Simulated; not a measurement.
# O6ReBiBa2, PBE: a self-consistent calculation at fixed positions

Program: an electronic-structure code (development build), plane waves with its own PAW datasets. The cell is a slab in vacuum. It was generated, and needn't be a real material.

## Input

Lengths are in Å, energies in eV and positions fractional. Keys for the starting density, mixing and convergence are left out.

```yaml
crystal:
  lattice:
    - [6.10795, 0.0, 0.0]
    - [-2.850715, 5.388619, 0.0]
    - [0.0, 0.0, 15.067832]
  atoms:
    - { symbol: O, position: [0.489506, 0.061201, 0.207884] }
    - { symbol: O, position: [0.796646, 0.210926, 0.041736] }
    - { symbol: O, position: [0.791976, 0.720011, 0.038192] }
    - { symbol: O, position: [0.48117, 0.56554, 0.206135] }
    - { symbol: O, position: [0.305277, 0.231816, 0.038641] }
    - { symbol: O, position: [0.969497, 0.561207, 0.208304] }
    - { symbol: Re, position: [0.319913, 0.741032, 0.288321] }
    - { symbol: Bi, position: [0.643079, 0.399085, 0.119813] }
    - { symbol: Ba, position: [0.311037, 0.706125, 0.042431] }
    - { symbol: Ba, position: [0.981512, 0.060473, 0.20513] }
kpoints:
  mp_grid: { grid: [4, 4, 1], shift: [0.0, 0.0, 0.0] }
magnetization:
  spin_polarized: false
scf:
  occupations: { method: fermi_dirac }
  lower_state_search: "off"
hamiltonian:
  pseudopotentials: { kind: paw }
  xc: pbe
basis:
  ecutwfc: 420
```

## Result

- Free energy: -38560.8607 eV per cell, -3856.0861 eV per atom (its zero depends on the PAW datasets)
- Energy extrapolated to zero smearing: -38560.5995 eV per cell
- Valence electrons: 86
- k-points at the start of the run: 10
- Spin: not polarised

Electrons near each atom are the smooth valence density's integral over a sphere (radii in Å: O 0.95, Re 1.40, Bi 1.40, Ba 1.40). The spheres may overlap, only waves up to 11 Å⁻¹ are summed, and the values aren't ionic charges.

| Atom | Electrons |
|---|---|
| O 1 | 5.53 |
| O 2 | 5.45 |
| O 3 | 5.48 |
| O 4 | 5.56 |
| O 5 | 5.45 |
| O 6 | 5.52 |
| Re 7 | 13.18 |
| Bi 8 | 12.97 |
| Ba 9 | 7.29 |
| Ba 10 | 7.29 |

Long-wave Fourier components of the smooth valence density, as its integral over the cell times exp(-iG·r), in electrons:

| h k l | d, Å | Re | Im |
|---|---|---|---|
| 0 0 1 | 15.068 | 41.1 | -57.1 |
| 0 0 2 | 7.534 | -10.2 | -32.7 |
| 1 0 0 | 5.399 | -12.8 | -1.45 |
| 0 1 0 | 5.389 | -9.91 | 5.69 |
| 1 -1 0 | 5.227 | -8.98 | -3.59 |
| 1 0 1 | 5.083 | -8.45 | 18.2 |
| 1 0 -1 | 5.083 | -1.11 | -0.45 |
| 0 1 1 | 5.074 | 0.00 | -0.91 |
| 0 1 -1 | 5.074 | -13.8 | -13.6 |
| 0 0 3 | 5.023 | 0.55 | -0.21 |
| 1 -1 1 | 4.939 | 2.12 | 1.62 |
| 1 -1 -1 | 4.939 | 4.95 | -16.8 |
| 1 0 2 | 4.388 | 15.6 | 13.3 |
| 1 0 -2 | 4.388 | -10.3 | 4.14 |

This state isn't known to be the ground state.
